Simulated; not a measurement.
# F4Rb2Ag, PBE: a self-consistent calculation at fixed positions

Program: an electronic-structure code (development build), plane waves with its own PAW datasets. The cell is a known structure type with other elements put in, then strained and with its atoms displaced. It was generated, and needn't be a real material.

## Input

Lengths are in Å, energies in eV and positions fractional. Keys for the starting density, mixing and convergence are left out.

```yaml
crystal:
  lattice:
    - [-0.040053, 4.452405, 0.001085]
    - [4.540734, -0.040053, 0.001245]
    - [2.248412, 2.204495, -6.884051]
  atoms:
    - { symbol: F, position: [0.128378, 0.096607, 0.703919] }
    - { symbol: F, position: [0.882725, 0.854063, 0.269379] }
    - { symbol: Rb, position: [0.432546, 0.363131, 0.267459] }
    - { symbol: Rb, position: [0.572077, 0.65544, 0.756841] }
    - { symbol: F, position: [0.574567, 0.038581, 0.989552] }
    - { symbol: F, position: [0.972592, 0.485009, 0.018844] }
    - { symbol: Ag, position: [0.00866, 0.96455, 0.969436] }
kpoints:
  mp_grid: { grid: [4, 4, 3], shift: [0.0, 0.5, 0.0] }
magnetization:
  spin_polarized: false
scf:
  occupations: { method: fermi_dirac, width: 0.0321 }
  lower_state_search: "off"
hamiltonian:
  pseudopotentials: { kind: paw }
  xc: pbe
basis:
  ecutwfc: 420
```

## Result

- Free energy: -17360.2799 eV per cell, -2480.0400 eV per atom (its zero depends on the PAW datasets)
- Energy extrapolated to zero smearing: -17360.2730 eV per cell
- Valence electrons: 65
- k-points at the start of the run: 24
- Spin: not polarised

Electrons near each atom are the smooth valence density's integral over a sphere (radii in Å: F 0.96, Rb 1.40, Ag 1.40). The spheres may overlap, only waves up to 11 Å⁻¹ are summed, and the values aren't ionic charges.

| Atom | Electrons |
|---|---|
| F 1 | 6.76 |
| F 2 | 6.66 |
| Rb 3 | 7.47 |
| Rb 4 | 7.47 |
| F 5 | 6.73 |
| F 6 | 6.71 |
| Ag 7 | 18.63 |

Long-wave Fourier components of the smooth valence density, as the integral over the cell of the density times exp(-iG·r), in electrons:

| h k l | d, Å | Re | Im |
|---|---|---|---|
| 0 0 1 | 6.885 | 27.3 | 2.66 |
| 0 1 0 | 4.313 | 16.6 | 3.07 |
| 0 1 1 | 4.311 | 11.2 | 7.95 |
| 1 0 0 | 4.237 | 14.1 | 2.91 |
| 1 0 1 | 4.235 | 17.6 | 5.57 |
| 0 0 2 | 3.443 | 3.90 | 4.28 |
| 0 1 -1 | 3.229 | 11.0 | -3.10 |
| 0 1 2 | 3.227 | 6.50 | 2.99 |
| 1 -1 0 | 3.207 | 20.6 | -4.60 |
| 1 0 -1 | 3.196 | 7.96 | 2.69 |
| 1 0 2 | 3.195 | 10.4 | 2.91 |
| 1 1 1 | 3.151 | 21.3 | 8.04 |
| 1 -1 1 | 2.908 | -4.68 | 0.34 |
| 1 -1 -1 | 2.907 | 1.51 | -4.02 |

This state isn't known to be the ground state.
